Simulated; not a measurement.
# Pb4F4H2I2, a composed functional: a self-consistent calculation at fixed positions

Program: an electronic-structure code (development build), plane waves with its own PAW datasets. The cell is a known structure type with other elements put in, at an estimated volume. It was generated, and needn't be a real material.

## Input

Lengths are in Å, energies in eV and positions fractional. Keys for the starting density, mixing and convergence are left out.

```yaml
crystal:
  lattice:
    - [0.0, 4.100957, 0.0]
    - [6.861283, -2.050478, 0.0]
    - [3.38116, 0.0, -8.976406]
  atoms:
    - { symbol: Pb, position: [0.65087, 0.30174, 0.46014] }
    - { symbol: Pb, position: [0.34913, 0.69826, 0.53986] }
    - { symbol: Pb, position: [0.66367, 0.32734, 0.85829] }
    - { symbol: Pb, position: [0.33633, 0.67266, 0.14171] }
    - { symbol: F, position: [0.7482, 0.4964, 0.612] }
    - { symbol: F, position: [0.2518, 0.5036, 0.388] }
    - { symbol: F, position: [0.7387, 0.4774, 0.172] }
    - { symbol: F, position: [0.2613, 0.5226, 0.828] }
    - { symbol: H, position: [0.6907, 0.3814, 0.1164] }
    - { symbol: H, position: [0.3093, 0.6186, 0.8836] }
    - { symbol: I, position: [0.49248, 0.98496, 0.7671] }
    - { symbol: I, position: [0.50752, 0.01504, 0.2329] }
kpoints:
  mp_grid: { grid: [5, 3, 2], shift: [0.0, 0.0, 0.0] }
magnetization:
  spin_polarized: false
scf:
  occupations: { method: cold, width: 0.1021 }
  lower_state_search: "off"
hamiltonian:
  pseudopotentials: { kind: paw }
  xc: { exchange: r2scan, correlation: pbe }
basis:
  ecutwfc: 500
```

## Result

- Free energy: -65997.4830 eV per cell, -5499.7902 eV per atom (its zero depends on the PAW datasets)
- Energy extrapolated to zero smearing: -65997.4847 eV per cell
- Valence electrons: 120
- k-points at the start of the run: 16
- Spin: not polarised

Electrons near each atom are the smooth valence density's integral over a sphere (radii in Å: Pb 1.40, F 0.96, H 0.66, I 1.40). The spheres may overlap, only waves up to 11 Å⁻¹ are summed, and the values aren't ionic charges.

| Atom | Electrons |
|---|---|
| Pb 1 | 11.94 |
| Pb 2 | 11.94 |
| Pb 3 | 12.02 |
| Pb 4 | 12.02 |
| F 5 | 6.79 |
| F 6 | 6.79 |
| F 7 | 6.88 |
| F 8 | 6.88 |
| H 9 | 0.98 |
| H 10 | 0.98 |
| I 11 | 15.19 |
| I 12 | 15.19 |

Long-wave Fourier components of the smooth valence density, as its integral over the cell times exp(-iG·r), in electrons:

| h k l | d, Å | Re | Im |
|---|---|---|---|
| 0 0 1 | 8.976 | -7.92 | 0.00 |
| 0 1 0 | 6.421 | -16.3 | 0.00 |
| 0 1 1 | 6.397 | 12.3 | 0.00 |
| 0 1 -1 | 4.522 | 1.30 | 0.00 |
| 0 1 2 | 4.498 | -0.99 | 0.00 |
| 0 0 2 | 4.488 | -16.7 | 0.00 |
| 1 0 0 | 3.907 | -46.3 | 0.00 |
| 1 -1 0 | 3.907 | -46.3 | 0.00 |
| 1 0 1 | 3.732 | -2.69 | 0.00 |
| 1 -1 -1 | 3.732 | -2.67 | 0.00 |
| 1 0 -1 | 3.449 | 4.58 | 0.00 |
| 1 -1 1 | 3.449 | 4.57 | 0.00 |
| 0 2 1 | 3.431 | -3.47 | 0.00 |
| 0 2 0 | 3.210 | 21.4 | 0.00 |

This state isn't known to be the ground state.
